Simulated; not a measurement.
# H8N4Na4Ni, PBE: a self-consistent calculation at fixed positions

Program: an electronic-structure code (development build), plane waves with its own PAW datasets. The cell is a crystal's, with a point defect. It was generated, and needn't be a real material.

## Input

Lengths are in Å, energies in eV and positions fractional. Keys for the starting density, mixing and convergence are left out.

```yaml
crystal:
  lattice:
    - [-4.71104, -0.117685, 4.383343]
    - [4.6781, -0.056748, 4.346774]
    - [0.01913, 5.206377, 4.251929]
  atoms:
    - { symbol: H, position: [0.333579, 0.4148, 0.885567] }
    - { symbol: H, position: [0.28993, 0.211903, 0.113855] }
    - { symbol: H, position: [0.585187, 0.670475, 0.112732] }
    - { symbol: H, position: [0.782383, 0.707263, 0.889693] }
    - { symbol: H, position: [0.414197, 0.831442, 0.618609] }
    - { symbol: H, position: [0.450806, 0.035504, 0.390836] }
    - { symbol: H, position: [0.166068, 0.582054, 0.385338] }
    - { symbol: H, position: [0.957757, 0.544813, 0.622022] }
    - { symbol: "N", position: [0.232605, 0.232003, 0.003366] }
    - { symbol: "N", position: [0.763432, 0.760774, 7.4e-05] }
    - { symbol: "N", position: [0.518295, 0.019168, 0.499042] }
    - { symbol: "N", position: [0.977444, 0.484402, 0.504148] }
    - { symbol: Na, position: [0.847649, 0.854107, 0.298688] }
    - { symbol: Na, position: [0.138437, 0.146819, 0.707874] }
    - { symbol: Na, position: [0.892447, 0.399759, 0.203258] }
    - { symbol: Na, position: [0.6064, 0.106101, 0.790349] }
    - { symbol: Ni, position: [0.402304, 0.446597, 0.14119] }
kpoints:
  mp_grid: { grid: [3, 3, 4], shift: [0.0, 0.0, 0.5] }
magnetization:
  spin_polarized: false
scf:
  occupations: { method: fermi_dirac }
  lower_state_search: "off"
hamiltonian:
  pseudopotentials: { kind: paw }
  xc: pbe
basis:
  ecutwfc: 420
```

## Result

- Free energy: -13448.4558 eV per cell, -791.0856 eV per atom (its zero depends on the PAW datasets)
- Energy extrapolated to zero smearing: -13448.3999 eV per cell
- Valence electrons: 82
- k-points at the start of the run: 18
- Spin: not polarised

Electrons near each atom are the smooth valence density's integral over a sphere (radii in Å: H 0.66, N 1.02, Na 1.40, Ni 1.38). The spheres may overlap, only waves up to 11 Å⁻¹ are summed, and the values aren't ionic charges.

| Atom | Electrons |
|---|---|
| H 1 | 0.94 |
| H 2 | 1.20 |
| H 3 | 1.02 |
| H 4 | 1.21 |
| H 5 | 0.88 |
| H 6 | 1.08 |
| H 7 | 0.87 |
| H 8 | 1.03 |
| N 9 | 5.26 |
| N 10 | 5.31 |
| N 11 | 5.20 |
| N 12 | 5.17 |
| Na 13 | 8.26 |
| Na 14 | 8.27 |
| Na 15 | 8.28 |
| Na 16 | 8.26 |
| Ni 17 | 17.37 |

Long-wave Fourier components of the smooth valence density, as its integral over the cell times exp(-iG·r), in electrons:

| h k l | d, Å | Re | Im |
|---|---|---|---|
| 1 0 0 | 5.583 | -4.31 | 0.71 |
| 0 1 0 | 5.508 | -6.59 | -14.7 |
| 0 1 1 | 5.405 | -5.18 | 17.6 |
| 1 0 1 | 5.392 | -6.76 | -4.40 |
| 0 0 1 | 5.290 | 10.1 | -12.5 |
| 1 -1 0 | 4.694 | 15.2 | 4.50 |
| 1 1 1 | 4.362 | 15.7 | 0.91 |
| 1 -1 -1 | 3.534 | 17.8 | 13.6 |
| 1 -1 1 | 3.489 | 23.0 | -8.65 |
| 1 1 0 | 3.436 | -16.7 | 11.3 |
| 1 1 2 | 3.299 | -16.4 | -10.5 |
| 2 0 1 | 3.207 | 23.2 | 5.73 |
| 0 2 1 | 3.184 | 23.5 | -3.59 |
| 1 0 -1 | 3.143 | -12.6 | -3.18 |

This state isn't known to be the ground state.
